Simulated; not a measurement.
# ZnBr2, HSE06 with spin-orbit coupling: a self-consistent calculation at fixed positions

Program: an electronic-structure code (development build), plane waves with its own PAW datasets. The cell is strained, with displaced atoms. It was generated, and needn't be a real material.

## Input

Lengths are in Å, energies in eV and positions fractional. Keys for the starting density, mixing and convergence are left out.

```yaml
crystal:
  lattice:
    - [3.939174, -0.008936, 0.022864]
    - [-1.977326, 3.453161, -0.01893]
    - [0.041574, -2.312915, 6.310972]
  atoms:
    - { symbol: Zn, position: [0.98772, 0.97663, 0.038961] }
    - { symbol: Br, position: [0.287446, 0.447624, 0.706765] }
    - { symbol: Br, position: [0.730012, 0.364036, 0.169005] }
kpoints:
  mp_grid: { grid: [3, 3, 2], shift: [0, 0, 0] }
magnetization:
  noncollinear: true
  spin_orbit: true
scf:
  occupations: { method: methfessel_paxton, width: 0.2094 }
hamiltonian:
  pseudopotentials: { kind: paw_fr }
  xc: hse06
basis:
  ecutwfc: 420
```

## Result

The hybrid ran on the mesh above. Its free energy and density were then corrected to a 5×6×3 mesh, by adding the change that a PBE run showed between the two meshes.

- Free energy: -8888.6596 eV per cell, -2962.8865 eV per atom (its zero depends on the PAW datasets)
- Valence electrons: 26
- k-points at the start of the run: 10
- Spin: spinor wavefunctions, with every site's spin moment under 0.01 μB

Electrons near each atom are the smooth valence density's integral over a sphere (radii in Å: Zn 1.40, Br 1.40). The spheres may overlap, only waves up to 11 Å⁻¹ are summed, and the values aren't ionic charges.

| Atom | Electrons |
|---|---|
| Zn 1 | 11.08 |
| Br 2 | 6.03 |
| Br 3 | 6.24 |

Long-wave Fourier components of the smooth valence density, as its integral over the cell times exp(-iG·r), in electrons:

| h k l | d, Å | Re | Im |
|---|---|---|---|
| 0 0 1 | 6.306 | 11.5 | -1.79 |
| 0 1 -1 | 3.395 | 9.16 | 3.60 |
| 1 -1 0 | 3.365 | 8.33 | -0.23 |
| 1 0 0 | 3.364 | 7.54 | 0.74 |
| 0 1 0 | 3.236 | 3.36 | -2.25 |
| 1 -1 1 | 3.235 | 1.93 | -0.98 |
| 1 0 -1 | 3.203 | 2.39 | 5.54 |
| 0 0 2 | 3.153 | 3.31 | -8.27 |
| 0 1 -2 | 2.792 | 11.3 | 3.95 |
| 1 0 1 | 2.778 | 12.3 | 0.14 |
| 1 -1 -1 | 2.759 | 10.3 | -2.56 |
| 1 -1 2 | 2.555 | 5.82 | -4.12 |
| 0 1 1 | 2.543 | 6.70 | -2.06 |
| 1 0 -2 | 2.525 | 6.16 | 4.33 |

This state isn't known to be the ground state.
